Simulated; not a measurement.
# F6AsK, r2SCAN: a self-consistent calculation at fixed positions

Program: an electronic-structure code (development build), plane waves with its own PAW datasets. The cell matches entry 2310606 of the Crystallography Open Database, at 1.010 times its volume per atom.

## Input

Lengths are in Å, energies in eV and positions fractional. Keys for the starting density, mixing and convergence are left out.

```yaml
crystal:
  lattice:
    - [3.688677, 2.129659, 2.419987]
    - [-3.688677, 2.129659, 2.419987]
    - [0.0, -4.259318, 2.419987]
  atoms:
    - { symbol: F, position: [0.265, 0.265, 0.926] }
    - { symbol: F, position: [0.926, 0.265, 0.265] }
    - { symbol: F, position: [0.265, 0.926, 0.265] }
    - { symbol: F, position: [0.074, 0.735, 0.735] }
    - { symbol: F, position: [0.735, 0.735, 0.074] }
    - { symbol: F, position: [0.735, 0.074, 0.735] }
    - { symbol: As, position: [0.0, 0.0, 0.0] }
    - { symbol: K, position: [0.5, 0.5, 0.5] }
kpoints:
  mp_grid: { grid: [4, 4, 4], shift: [0.5, 0.5, 0.5] }
magnetization:
  spin_polarized: false
scf:
  occupations: { method: cold, width: 0.027 }
  lower_state_search: "off"
hamiltonian:
  pseudopotentials: { kind: paw }
  xc: r2scan
basis:
  ecutwfc: 500
```

## Result

- Free energy: -11268.8222 eV per cell, -1408.6028 eV per atom (its zero depends on the PAW datasets)
- Energy extrapolated to zero smearing: -11268.8222 eV per cell
- Valence electrons: 66
- k-points at the start of the run: 10
- Spin: not polarised

Electrons near each atom are the smooth valence density's integral over a sphere (radii in Å: F 0.96, As 1.40, K 1.40). The spheres may overlap, only waves up to 11 Å⁻¹ are summed, and the values aren't ionic charges.

| Atom | Electrons |
|---|---|
| F 1 | 6.73 |
| F 2 | 6.73 |
| F 3 | 6.73 |
| F 4 | 6.73 |
| F 5 | 6.73 |
| F 6 | 6.73 |
| As 7 | 15.95 |
| K 8 | 7.81 |

Long-wave Fourier components of the smooth valence density, as the integral over the cell of the density times exp(-iG·r), in electrons:

| h k l | d, Å | Re | Im |
|---|---|---|---|
| 0 0 1 | 4.796 | 14.2 | 0.00 |
| 0 1 0 | 4.796 | 14.2 | 0.00 |
| 1 0 0 | 4.796 | 14.2 | 0.00 |
| 1 -1 0 | 3.689 | 16.0 | 0.00 |
| 0 1 -1 | 3.689 | 16.0 | 0.00 |
| 1 0 -1 | 3.689 | 16.0 | 0.00 |
| 0 1 1 | 3.156 | 12.3 | 0.00 |
| 1 0 1 | 3.156 | 12.3 | 0.00 |
| 1 1 0 | 3.156 | 12.3 | 0.00 |
| 1 1 -1 | 2.924 | 15.2 | 0.00 |
| 1 -1 1 | 2.924 | 15.2 | 0.00 |
| 1 -1 -1 | 2.924 | 15.2 | 0.00 |
| 1 1 1 | 2.420 | -23.1 | 0.00 |
| 0 0 2 | 2.398 | -0.69 | 0.00 |

This state isn't known to be the ground state.
